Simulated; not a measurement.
# Pd3YbB, r2SCAN: a self-consistent calculation at fixed positions

Program: an electronic-structure code (development build), plane waves with its own PAW datasets. The cell is strained, with displaced atoms. It was generated, and needn't be a real material.

## Input

Lengths are in Å, energies in eV and positions fractional. Keys for the starting density, mixing and convergence are left out.

```yaml
crystal:
  lattice:
    - [4.157497, -0.064665, -0.003799]
    - [-0.064665, 4.006031, -0.048879]
    - [-0.003799, -0.048879, 4.012297]
  atoms:
    - { symbol: Pd, position: [0.026319, 0.452397, 0.49056] }
    - { symbol: Pd, position: [0.517318, 0.034458, 0.430046] }
    - { symbol: Pd, position: [0.535033, 0.465831, 0.054644] }
    - { symbol: Yb, position: [0.988117, 0.012341, 0.030018] }
    - { symbol: B, position: [0.461346, 0.465747, 0.528551] }
kpoints:
  mp_grid: { grid: [4, 5, 5], shift: [0.5, 0.5, 0.5] }
magnetization:
  spin_polarized: false
scf:
  occupations: { method: fermi_dirac }
  lower_state_search: standard
hamiltonian:
  pseudopotentials: { kind: paw }
  xc: r2scan
basis:
  ecutwfc: 500
```

## Result

- Free energy: -34918.7848 eV per cell, -6983.7570 eV per atom (its zero depends on the PAW datasets)
- Energy extrapolated to zero smearing: -34918.7007 eV per cell
- Valence electrons: 81
- k-points at the start of the run: 50
- Spin: not polarised

Electrons near each atom are the smooth valence density's integral over a sphere (radii in Å: Pd 1.40, Yb 1.40, B 1.15). The spheres may overlap, only waves up to 11 Å⁻¹ are summed, and the values aren't ionic charges.

| Atom | Electrons |
|---|---|
| Pd 1 | 17.97 |
| Pd 2 | 18.18 |
| Pd 3 | 18.07 |
| Yb 4 | 22.45 |
| B 5 | 4.16 |

Long-wave Fourier components of the smooth valence density, as its integral over the cell times exp(-iG·r), in electrons:

| h k l | d, Å | Re | Im |
|---|---|---|---|
| 1 0 0 | 4.156 | 3.31 | 3.25 |
| 0 0 1 | 4.011 | 3.33 | -14.7 |
| 0 1 0 | 4.004 | 3.69 | -12.0 |
| 1 -1 0 | 2.930 | 6.13 | 1.62 |
| 1 0 -1 | 2.890 | 4.09 | 0.02 |
| 1 0 1 | 2.883 | 7.17 | 9.20 |
| 0 1 -1 | 2.869 | 9.61 | 5.90 |
| 1 1 0 | 2.839 | 6.57 | 2.60 |
| 0 1 1 | 2.800 | 5.05 | -1.24 |
| 1 -1 1 | 2.385 | 36.3 | -5.77 |
| 1 -1 -1 | 2.348 | 37.9 | -3.95 |
| 1 1 -1 | 2.338 | 37.2 | -0.63 |
| 1 1 1 | 2.297 | 38.6 | -3.24 |
| 2 0 0 | 2.078 | 34.8 | -5.42 |

This state isn't known to be the ground state.
